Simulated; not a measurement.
# Mn2Pd4, HSE06: a self-consistent calculation at fixed positions

Program: an electronic-structure code (development build), plane waves with its own PAW datasets. The cell is a known structure type with other elements put in, at an estimated volume. It was generated, and needn't be a real material.

## Input

Lengths are in Å, energies in eV and positions fractional. Keys for the starting density, mixing and convergence are left out.

```yaml
crystal:
  lattice:
    - [4.93652049, 0.0, 0.0]
    - [0.0, 4.93652049, 0.0]
    - [0.0, 0.0, 3.22103122]
  atoms:
    - { symbol: Mn, position: [0.0, 0.0, 0.0], spin: 4.5 }
    - { symbol: Mn, position: [0.5, 0.5, 0.5], spin: -4.5 }
    - { symbol: Pd, position: [0.305, 0.305, 0.0], spin: 1.0 }
    - { symbol: Pd, position: [0.195, 0.805, 0.5], spin: -1.0 }
    - { symbol: Pd, position: [0.695, 0.695, 0.0], spin: 1.0 }
    - { symbol: Pd, position: [0.805, 0.195, 0.5], spin: -1.0 }
kpoints:
  mp_grid: { grid: [4, 4, 6], shift: [0, 0, 0] }
magnetization:
  spin_polarized: true
scf:
  occupations: { method: fermi_dirac }
hamiltonian:
  pseudopotentials: { kind: paw }
  xc: hse06
basis:
  ecutwfc: 420
```

## Result

- Free energy: -35686.2195 eV per cell, -5947.7033 eV per atom (its zero depends on the PAW datasets)
- Energy extrapolated to zero smearing: -35686.1947 eV per cell
- Valence electrons: 102
- k-points at the start of the run: 28
- Spin: collinear
- Total spin moment of the cell: about 0.0 μB

Electrons near each atom are the smooth valence density's integral over a sphere (radii in Å: Mn 1.40, Pd 1.40). The spheres may overlap, only waves up to 11 Å⁻¹ are summed, and the values aren't ionic charges. The spin moments are the program's own, from other spheres that don't overlap.

| Atom | Electrons | Spin moment, μB |
|---|---|---|
| Mn 1 | 16.92 | 3.43 |
| Mn 2 | 16.92 | -3.43 |
| Pd 3 | 18.11 | -0.11 |
| Pd 4 | 18.11 | 0.11 |
| Pd 5 | 18.11 | -0.11 |
| Pd 6 | 18.11 | 0.11 |

Long-wave Fourier components of the smooth valence density, as its integral over the cell times exp(-iG·r), in electrons:

| h k l | d, Å | Re | Im |
|---|---|---|---|
| 1 1 0 | 3.491 | 28.5 | 0.00 |
| 1 -1 0 | 3.491 | 28.5 | 0.00 |
| 0 1 1 | 2.698 | 4.97 | 0.00 |
| 0 1 -1 | 2.698 | 4.97 | 0.00 |
| 1 0 1 | 2.698 | 4.97 | 0.00 |
| 1 0 -1 | 2.698 | 4.97 | 0.00 |
| 0 2 0 | 2.468 | -11.7 | 0.00 |
| 2 0 0 | 2.468 | -11.7 | 0.00 |
| 1 1 1 | 2.367 | -33.0 | 0.00 |
| 1 1 -1 | 2.367 | -33.0 | 0.00 |
| 1 -1 1 | 2.367 | 33.0 | 0.00 |
| 1 -1 -1 | 2.367 | 33.0 | 0.00 |
| 1 2 0 | 2.208 | 20.5 | 0.00 |
| 1 -2 0 | 2.208 | -20.5 | 0.00 |

This state isn't known to be the ground state.
